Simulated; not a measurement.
# Gd4O8Rb4, PBE: a self-consistent calculation at fixed positions

Program: an electronic-structure code (development build), plane waves with its own PAW datasets. The cell is a slab in vacuum. It was generated, and needn't be a real material.

## Input

Lengths are in Å, energies in eV and positions fractional. Keys for the starting density, mixing and convergence are left out.

```yaml
crystal:
  lattice:
    - [6.983501, 0.0, 0.0]
    - [0.02236, -3.497314, 0.0]
    - [0.0, 0.0, 27.79295838]
  atoms:
    - { symbol: Gd, position: [0.39528, 0.902746, 0.36959376] }
    - { symbol: Gd, position: [0.263139, 0.427499, 0.47784319] }
    - { symbol: Gd, position: [0.131593, 0.917483, 0.58474184] }
    - { symbol: Gd, position: [0.002156, 0.477931, 0.68802013] }
    - { symbol: O, position: [0.61892, 0.908388, 0.30583286] }
    - { symbol: O, position: [0.499629, 0.355367, 0.41775743] }
    - { symbol: O, position: [0.327891, 0.9493, 0.533108] }
    - { symbol: O, position: [0.230414, 0.445282, 0.63350537] }
    - { symbol: O, position: [0.292505, 0.365259, 0.32352562] }
    - { symbol: O, position: [0.144211, 0.944568, 0.42694349] }
    - { symbol: O, position: [0.014356, 0.449726, 0.53598538] }
    - { symbol: O, position: [0.881602, 0.907299, 0.64730832] }
    - { symbol: Rb, position: [0.907205, 0.377883, 0.37586269] }
    - { symbol: Rb, position: [0.741379, 0.921584, 0.47703131] }
    - { symbol: Rb, position: [0.608339, 0.429859, 0.5869637] }
    - { symbol: Rb, position: [0.499904, 0.955774, 0.69416714] }
kpoints:
  mp_grid: { grid: [3, 5, 1], shift: [0.0, 0.5, 0.0] }
magnetization:
  spin_polarized: false
scf:
  occupations: { method: methfessel_paxton, width: 0.0629 }
  lower_state_search: "off"
hamiltonian:
  pseudopotentials: { kind: paw }
  xc: pbe
efield:
  axis: 3
  dipole_correction: true
basis:
  ecutwfc: 420
```

## Result

- Free energy: -54918.9600 eV per cell, -3432.4350 eV per atom (its zero depends on the PAW datasets)
- Energy extrapolated to zero smearing: -54918.9653 eV per cell
- Valence electrons: 156
- k-points at the start of the run: 8
- Spin: not polarised

Electrons near each atom are the smooth valence density's integral over a sphere (radii in Å: Gd 1.40, O 0.95, Rb 1.40). The spheres may overlap, only waves up to 11 Å⁻¹ are summed, and the values aren't ionic charges.

| Atom | Electrons |
|---|---|
| Gd 1 | 15.97 |
| Gd 2 | 15.94 |
| Gd 3 | 16.23 |
| Gd 4 | 16.14 |
| O 5 | 5.26 |
| O 6 | 5.63 |
| O 7 | 5.72 |
| O 8 | 5.67 |
| O 9 | 5.44 |
| O 10 | 5.61 |
| O 11 | 5.61 |
| O 12 | 5.66 |
| Rb 13 | 7.49 |
| Rb 14 | 7.49 |
| Rb 15 | 7.49 |
| Rb 16 | 7.48 |

Long-wave Fourier components of the smooth valence density, as the integral over the cell of the density times exp(-iG·r), in electrons:

| h k l | d, Å | Re | Im |
|---|---|---|---|
| 0 0 1 | 27.793 | -112 | 10.6 |
| 0 0 2 | 13.896 | 24.2 | -5.74 |
| 0 0 3 | 9.264 | 29.8 | -7.07 |
| 1 0 0 | 6.983 | 5.51 | -35.0 |
| 0 0 4 | 6.948 | -22.6 | 9.11 |
| 1 0 1 | 6.773 | -6.69 | 56.8 |
| 1 0 -1 | 6.773 | -1.50 | 3.87 |
| 1 0 2 | 6.240 | 3.97 | -47.8 |
| 1 0 -2 | 6.240 | -1.67 | 10.8 |
| 1 0 3 | 5.577 | 0.88 | 15.2 |
| 1 0 -3 | 5.577 | 0.28 | -5.02 |
| 0 0 5 | 5.559 | -7.09 | 2.39 |
| 1 0 4 | 4.926 | -4.32 | 11.7 |
| 1 0 -4 | 4.926 | 5.07 | -4.88 |

A later search on this cell and these settings reached a state 1.7 meV per atom lower, so the state above isn't the ground state. Spin polarisation was switched off, and a magnetic state may lie much lower.
